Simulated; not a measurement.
# Rb2Te6YZn2, r2SCAN: a self-consistent calculation at fixed positions

Program: an electronic-structure code (development build), plane waves with its own PAW datasets. The cell is a crystal's, with a point defect. It was generated, and needn't be a real material.

## Input

Lengths are in Å, energies in eV and positions fractional. Keys for the starting density, mixing and convergence are left out.

```yaml
crystal:
  lattice:
    - [4.400641, -0.027209, 0.047579]
    - [2.252278, -8.06538, 0.173615]
    - [-0.125569, 0.207069, -11.375664]
  atoms:
    - { symbol: Rb, position: [0.701452, 0.520011, 0.743556] }
    - { symbol: Rb, position: [0.20591, 0.53639, 0.256769] }
    - { symbol: Te, position: [0.405825, 0.23837, 0.936315] }
    - { symbol: Te, position: [0.63704, 0.78148, 0.442033] }
    - { symbol: Te, position: [0.633655, 0.752112, 0.049445] }
    - { symbol: Te, position: [0.393735, 0.212242, 0.570636] }
    - { symbol: "Y", position: [0.030589, 0.968863, 0.991008] }
    - { symbol: Te, position: [0.051062, 0.923714, 0.735573] }
    - { symbol: Te, position: [0.908165, 0.11144, 0.265416] }
    - { symbol: Zn, position: [0.50481, 0.076131, 0.767012] }
    - { symbol: Zn, position: [0.603919, 0.902558, 0.236578] }
kpoints:
  mp_grid: { grid: [4, 3, 2], shift: [0.5, 0.0, 0.5] }
magnetization:
  spin_polarized: false
scf:
  occupations: { method: fermi_dirac }
  lower_state_search: "off"
hamiltonian:
  pseudopotentials: { kind: paw }
  xc: r2scan
basis:
  ecutwfc: 500
```

## Result

- Free energy: -59043.0156 eV per cell, -5367.5469 eV per atom (its zero depends on the PAW datasets)
- Energy extrapolated to zero smearing: -59042.8667 eV per cell
- Valence electrons: 149
- k-points at the start of the run: 12
- Spin: not polarised

Electrons near each atom are the smooth valence density's integral over a sphere (radii in Å: Rb 1.40, Te 1.40, Y 1.40, Zn 1.40). The spheres may overlap, only waves up to 11 Å⁻¹ are summed, and the values aren't ionic charges.

| Atom | Electrons |
|---|---|
| Rb 1 | 7.45 |
| Rb 2 | 7.46 |
| Te 3 | 14.29 |
| Te 4 | 14.03 |
| Te 5 | 14.36 |
| Te 6 | 14.00 |
| Y 7 | 8.83 |
| Te 8 | 14.27 |
| Te 9 | 14.11 |
| Zn 10 | 11.77 |
| Zn 11 | 11.46 |

Long-wave Fourier components of the smooth valence density, as its integral over the cell times exp(-iG·r), in electrons:

| h k l | d, Å | Re | Im |
|---|---|---|---|
| 0 0 1 | 11.368 | 9.42 | 2.95 |
| 0 1 0 | 8.047 | 45.3 | 3.30 |
| 0 1 -1 | 6.684 | -12.5 | -1.83 |
| 0 1 1 | 6.458 | 21.4 | 5.35 |
| 0 0 2 | 5.684 | -13.5 | 2.03 |
| 0 1 -2 | 4.725 | -16.4 | 2.20 |
| 0 1 2 | 4.565 | -10.4 | 4.41 |
| 1 1 0 | 4.257 | -22.9 | 8.80 |
| 1 0 0 | 4.231 | -24.4 | 11.5 |
| 1 1 -1 | 4.027 | 13.1 | -1.93 |
| 0 2 0 | 4.024 | -10.3 | -4.17 |
| 1 0 -1 | 3.980 | -14.3 | 5.55 |
| 1 0 1 | 3.951 | 18.2 | -6.46 |
| 1 1 1 | 3.947 | -2.02 | 2.92 |

This state isn't known to be the ground state.
